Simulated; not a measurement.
# H2Se4, HSE06: a self-consistent calculation at fixed positions

Program: an electronic-structure code (development build), plane waves with its own PAW datasets. The cell is a known structure type with other elements put in, at an estimated volume. It was generated, and needn't be a real material.

## Input

Lengths are in Å, energies in eV and positions fractional. Keys for the starting density, mixing and convergence are left out.

```yaml
crystal:
  lattice:
    - [3.183179, 2.820952, 0.0]
    - [3.183179, -2.820952, 0.0]
    - [0.0, 0.0, -8.813431]
  atoms:
    - { symbol: H, position: [0.0, 0.0, 0.0] }
    - { symbol: H, position: [0.5, 0.5, 0.5] }
    - { symbol: Se, position: [0.21394, 0.78606, 0.87669] }
    - { symbol: Se, position: [0.28606, 0.71394, 0.37669] }
    - { symbol: Se, position: [0.78606, 0.21394, 0.12331] }
    - { symbol: Se, position: [0.71394, 0.28606, 0.62331] }
kpoints:
  mp_grid: { grid: [3, 3, 1], shift: [0, 0, 0] }
magnetization:
  spin_polarized: false
scf:
  occupations: { method: fermi_dirac, width: 0.0708 }
hamiltonian:
  pseudopotentials: { kind: paw }
  xc: hse06
basis:
  ecutwfc: 420
```

## Result

The hybrid ran on the mesh above. Its free energy and density were then corrected to a 4×4×2 mesh, by adding the change that a PBE run showed between the two meshes.

- Free energy: -21906.5357 eV per cell, -3651.0893 eV per atom (its zero depends on the PAW datasets)
- Valence electrons: 66
- k-points at the start of the run: 4
- Spin: not polarised

Electrons near each atom are the smooth valence density's integral over a sphere (radii in Å: H 0.66, Se 1.40). The spheres may overlap, only waves up to 11 Å⁻¹ are summed, and the values aren't ionic charges.

| Atom | Electrons |
|---|---|
| H 1 | 0.71 |
| H 2 | 0.71 |
| Se 3 | 14.63 |
| Se 4 | 14.63 |
| Se 5 | 14.63 |
| Se 6 | 14.63 |

Long-wave Fourier components of the smooth valence density, as its integral over the cell times exp(-iG·r), in electrons:

| h k l | d, Å | Re | Im |
|---|---|---|---|
| 0 0 2 | 4.407 | 2.66 | 0.00 |
| 0 1 1 | 3.808 | 9.20 | 0.00 |
| 0 1 -1 | 3.808 | 9.20 | 0.00 |
| 1 0 1 | 3.808 | 9.20 | 0.00 |
| 1 0 -1 | 3.808 | 9.20 | 0.00 |
| 1 1 0 | 3.183 | 45.6 | 0.00 |
| 0 1 2 | 3.049 | -42.4 | 0.00 |
| 0 1 -2 | 3.049 | 42.4 | 0.00 |
| 1 0 2 | 3.049 | 42.4 | 0.00 |
| 1 0 -2 | 3.049 | -42.4 | 0.00 |
| 1 -1 0 | 2.821 | -36.1 | 0.00 |
| 1 -1 1 | 2.687 | 12.6 | 0.00 |
| 1 -1 -1 | 2.687 | -12.6 | 0.00 |
| 1 1 2 | 2.580 | 1.98 | 0.00 |

This state isn't known to be the ground state.
